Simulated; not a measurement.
# MnCa7S8, PBE +U: a self-consistent calculation at fixed positions

Program: an electronic-structure code (development build), plane waves with its own PAW datasets. The cell is a crystal's, with a point defect. It was generated, and needn't be a real material.

## Input

Lengths are in Å, energies in eV and positions fractional. Keys for the starting density, mixing and convergence are left out.

```yaml
crystal:
  lattice:
    - [0.0, 5.70898283, 5.70898283]
    - [5.70898283, 0.0, 5.70898283]
    - [5.70898283, 5.70898283, 0.0]
  atoms:
    - { symbol: Mn, position: [0.0, 0.0, 0.0], spin: 5.0 }
    - { symbol: Ca, position: [0.0, 0.0, 0.5] }
    - { symbol: Ca, position: [0.0, 0.5, 0.0] }
    - { symbol: Ca, position: [0.0, 0.5, 0.5] }
    - { symbol: Ca, position: [0.5, 0.0, 0.0] }
    - { symbol: Ca, position: [0.5, 0.0, 0.5] }
    - { symbol: Ca, position: [0.5, 0.5, 0.0] }
    - { symbol: Ca, position: [0.5, 0.5, 0.5] }
    - { symbol: S, position: [0.25, 0.25, 0.25] }
    - { symbol: S, position: [0.256840805, 0.256840805, 0.743159195] }
    - { symbol: S, position: [0.256840805, 0.743159195, 0.256840805] }
    - { symbol: S, position: [0.256840805, 0.743159195, 0.743159195] }
    - { symbol: S, position: [0.743159195, 0.256840805, 0.256840805] }
    - { symbol: S, position: [0.743159195, 0.256840805, 0.743159195] }
    - { symbol: S, position: [0.743159195, 0.743159195, 0.256840805] }
    - { symbol: S, position: [0.75, 0.75, 0.75] }
kpoints:
  mp_grid: { grid: [3, 3, 3], shift: [0.0, 0.0, 0.0] }
magnetization:
  spin_polarized: true
scf:
  occupations: { method: fermi_dirac }
hamiltonian:
  pseudopotentials: { kind: paw }
  xc: pbe
  hubbard:
    projectors: all-electron-ortho-atomic
    sites: [{ species: Mn, l: d, u_eff: 2.75 }]
basis:
  ecutwfc: 420
```

## Result

- Free energy: -23863.4371 eV per cell, -1491.4648 eV per atom (its zero depends on the PAW datasets)
- Energy extrapolated to zero smearing: -23863.4371 eV per cell
- Valence electrons: 133
- k-points at the start of the run: 4
- Spin: collinear
- Total spin moment of the cell: about 5.0 μB

Electrons near each atom are the smooth valence density's integral over a sphere (radii in Å: Mn 1.40, Ca 1.40, S 1.32). The spheres may overlap, only waves up to 11 Å⁻¹ are summed, and the values aren't ionic charges. The spin moments are the program's own, from other spheres that don't overlap.

| Atom | Electrons | Spin moment, μB |
|---|---|---|
| Mn 1 | 13.48 | 4.67 |
| Ca 2 | 8.45 | 0.00 |
| Ca 3 | 8.45 | 0.00 |
| Ca 4 | 8.45 | 0.00 |
| Ca 5 | 8.45 | 0.00 |
| Ca 6 | 8.45 | 0.00 |
| Ca 7 | 8.45 | 0.00 |
| Ca 8 | 8.52 | 0.01 |
| S 9 | 5.40 | 0.00 |
| S 10 | 5.37 | 0.01 |
| S 11 | 5.37 | 0.01 |
| S 12 | 5.37 | 0.01 |
| S 13 | 5.37 | 0.01 |
| S 14 | 5.37 | 0.01 |
| S 15 | 5.37 | 0.01 |
| S 16 | 5.40 | 0.00 |

Eigenvalues of the Hubbard occupation matrices (spin up; spin down):

- Mn 1 3d: 1.00 1.00 1.00 1.00 1.00; 0.02 0.02 0.02 0.08 0.08

Long-wave Fourier components of the smooth valence density, as its integral over the cell times exp(-iG·r), in electrons:

| h k l | d, Å | Re | Im |
|---|---|---|---|
| 0 0 1 | 6.592 | 3.66 | 0.00 |
| 0 1 0 | 6.592 | 3.66 | 0.00 |
| 1 0 0 | 6.592 | 3.66 | 0.00 |
| 1 1 1 | 6.592 | 3.66 | 0.00 |
| 0 1 1 | 5.709 | 5.03 | 0.00 |
| 1 0 1 | 5.709 | 5.03 | 0.00 |
| 1 1 0 | 5.709 | 5.03 | 0.00 |
| 0 1 -1 | 4.037 | 4.96 | 0.00 |
| 1 0 -1 | 4.037 | 4.96 | 0.00 |
| 1 1 2 | 4.037 | 4.96 | 0.00 |
| 1 -1 0 | 4.037 | 4.96 | 0.00 |
| 1 2 1 | 4.037 | 4.96 | 0.00 |
| 2 1 1 | 4.037 | 4.96 | 0.00 |
| 0 1 2 | 3.443 | 5.05 | 0.00 |

This state isn't known to be the ground state.
